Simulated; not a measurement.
# K4Ge2As4, PBE: a self-consistent calculation at fixed positions

Program: an electronic-structure code (development build), plane waves with its own PAW datasets. The cell is strained, with displaced atoms. It was generated, and needn't be a real material.

## Input

Lengths are in Å, energies in eV and positions fractional. Keys for the starting density, mixing and convergence are left out.

```yaml
crystal:
  lattice:
    - [0.002853, 0.249938, 6.31859]
    - [6.81019, -3.408579, 3.02806]
    - [6.792918, 3.381309, -3.02227]
  atoms:
    - { symbol: K, position: [0.351563, 0.008071, 0.686762] }
    - { symbol: K, position: [0.641283, 0.98683, 0.284912] }
    - { symbol: K, position: [0.168081, 0.695189, 0.029391] }
    - { symbol: K, position: [0.845004, 0.302044, 0.992143] }
    - { symbol: Ge, position: [0.258083, 0.494282, 0.497162] }
    - { symbol: Ge, position: [0.742986, 0.494453, 0.499589] }
    - { symbol: As, position: [0.351728, 0.760646, 0.44246] }
    - { symbol: As, position: [0.678262, 0.222905, 0.559557] }
    - { symbol: As, position: [0.184591, 0.425359, 0.780878] }
    - { symbol: As, position: [0.813089, 0.569544, 0.215652] }
kpoints:
  mp_grid: { grid: [4, 3, 3], shift: [0.5, 0.0, 0.5] }
magnetization:
  spin_polarized: false
scf:
  occupations: { method: fermi_dirac }
  lower_state_search: "off"
hamiltonian:
  pseudopotentials: { kind: paw }
  xc: pbe
basis:
  ecutwfc: 420
```

## Result

- Free energy: -34169.1494 eV per cell, -3416.9149 eV per atom (its zero depends on the PAW datasets)
- Energy extrapolated to zero smearing: -34169.1453 eV per cell
- Valence electrons: 124
- k-points at the start of the run: 18
- Spin: not polarised

Electrons near each atom are the smooth valence density's integral over a sphere (radii in Å: K 1.40, Ge 1.40, As 1.40). The spheres may overlap, only waves up to 11 Å⁻¹ are summed, and the values aren't ionic charges.

| Atom | Electrons |
|---|---|
| K 1 | 7.83 |
| K 2 | 7.84 |
| K 3 | 7.84 |
| K 4 | 7.82 |
| Ge 5 | 13.07 |
| Ge 6 | 13.20 |
| As 7 | 14.18 |
| As 8 | 14.17 |
| As 9 | 14.07 |
| As 10 | 14.09 |

Long-wave Fourier components of the smooth valence density, as its integral over the cell times exp(-iG·r), in electrons:

| h k l | d, Å | Re | Im |
|---|---|---|---|
| 0 1 1 | 6.801 | 32.2 | 1.47 |
| 0 1 0 | 6.251 | -36.3 | -0.91 |
| 0 0 1 | 6.230 | -34.6 | -1.45 |
| 1 1 0 | 5.723 | 1.42 | -1.99 |
| 1 0 -1 | 5.718 | 1.32 | -1.01 |
| 1 0 0 | 4.884 | -5.48 | 0.83 |
| 1 1 -1 | 4.521 | -1.58 | 1.17 |
| 1 -1 -1 | 3.971 | 19.3 | -2.31 |
| 1 1 1 | 3.963 | -22.3 | 0.98 |
| 0 2 1 | 3.817 | -25.7 | 0.10 |
| 0 1 2 | 3.802 | -22.9 | -2.67 |
| 1 2 0 | 3.771 | 17.7 | 0.76 |
| 1 0 -2 | 3.759 | -20.4 | 1.11 |
| 1 2 1 | 3.683 | 1.55 | 3.00 |

This state isn't known to be the ground state.
